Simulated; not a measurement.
# Ba2O6NaOs, PBE: a self-consistent calculation at fixed positions

Program: an electronic-structure code (development build), plane waves with its own PAW datasets. The cell is strained, with displaced atoms. It was generated, and needn't be a real material.

## Input

Lengths are in Å, energies in eV and positions fractional. Keys for the starting density, mixing and convergence are left out.

```yaml
crystal:
  lattice:
    - [0.00699, 4.246562, 4.402991]
    - [4.24653, 0.112975, 4.297006]
    - [4.287127, 4.181174, 0.072378]
  atoms:
    - { symbol: Ba, position: [0.241842, 0.238577, 0.269693] }
    - { symbol: Ba, position: [0.740166, 0.749731, 0.775804] }
    - { symbol: O, position: [0.780839, 0.221289, 0.227932] }
    - { symbol: O, position: [0.22242, 0.792071, 0.204238] }
    - { symbol: O, position: [0.237964, 0.78092, 0.77659] }
    - { symbol: O, position: [0.774868, 0.227416, 0.7763] }
    - { symbol: O, position: [0.209267, 0.239376, 0.781403] }
    - { symbol: O, position: [0.76798, 0.771062, 0.220988] }
    - { symbol: Na, position: [0.507756, 0.502995, 0.482922] }
    - { symbol: Os, position: [0.002383, 0.998359, 0.983792] }
kpoints:
  mp_grid: { grid: [4, 4, 4], shift: [0.5, 0.5, 0.5] }
magnetization:
  spin_polarized: false
scf:
  occupations: { method: fermi_dirac }
  lower_state_search: "off"
hamiltonian:
  pseudopotentials: { kind: paw }
  xc: pbe
basis:
  ecutwfc: 420
```

## Result

- Free energy: -28179.3782 eV per cell, -2817.9378 eV per atom (its zero depends on the PAW datasets)
- Energy extrapolated to zero smearing: -28179.2923 eV per cell
- Valence electrons: 81
- k-points at the start of the run: 32
- Spin: not polarised

Electrons near each atom are the smooth valence density's integral over a sphere (radii in Å: Ba 1.40, O 0.95, Na 1.40, Os 1.40). The spheres may overlap, only waves up to 11 Å⁻¹ are summed, and the values aren't ionic charges.

| Atom | Electrons |
|---|---|
| Ba 1 | 7.32 |
| Ba 2 | 7.33 |
| O 3 | 5.63 |
| O 4 | 5.72 |
| O 5 | 5.73 |
| O 6 | 5.73 |
| O 7 | 5.65 |
| O 8 | 5.63 |
| Na 9 | 8.49 |
| Os 10 | 16.15 |

Long-wave Fourier components of the smooth valence density, as the integral over the cell of the density times exp(-iG·r), in electrons:

| h k l | d, Å | Re | Im |
|---|---|---|---|
| 1 1 1 | 4.974 | 9.22 | 0.69 |
| 1 0 0 | 4.962 | 9.79 | 0.34 |
| 0 0 1 | 4.861 | 10.9 | 0.38 |
| 0 1 0 | 4.799 | 10.1 | 0.06 |
| 1 1 0 | 4.311 | 18.8 | -3.28 |
| 0 1 1 | 4.263 | 19.0 | 2.92 |
| 1 0 1 | 4.154 | 19.3 | 1.59 |
| 2 1 1 | 3.057 | 14.4 | -1.60 |
| 1 0 -1 | 3.044 | 14.2 | -1.44 |
| 1 2 1 | 3.019 | 14.1 | 1.26 |
| 1 1 2 | 2.993 | 14.2 | 1.85 |
| 1 -1 0 | 2.958 | 14.0 | 0.51 |
| 0 1 -1 | 2.930 | 13.9 | 0.84 |
| 2 1 0 | 2.622 | -0.81 | 0.02 |

This state isn't known to be the ground state.
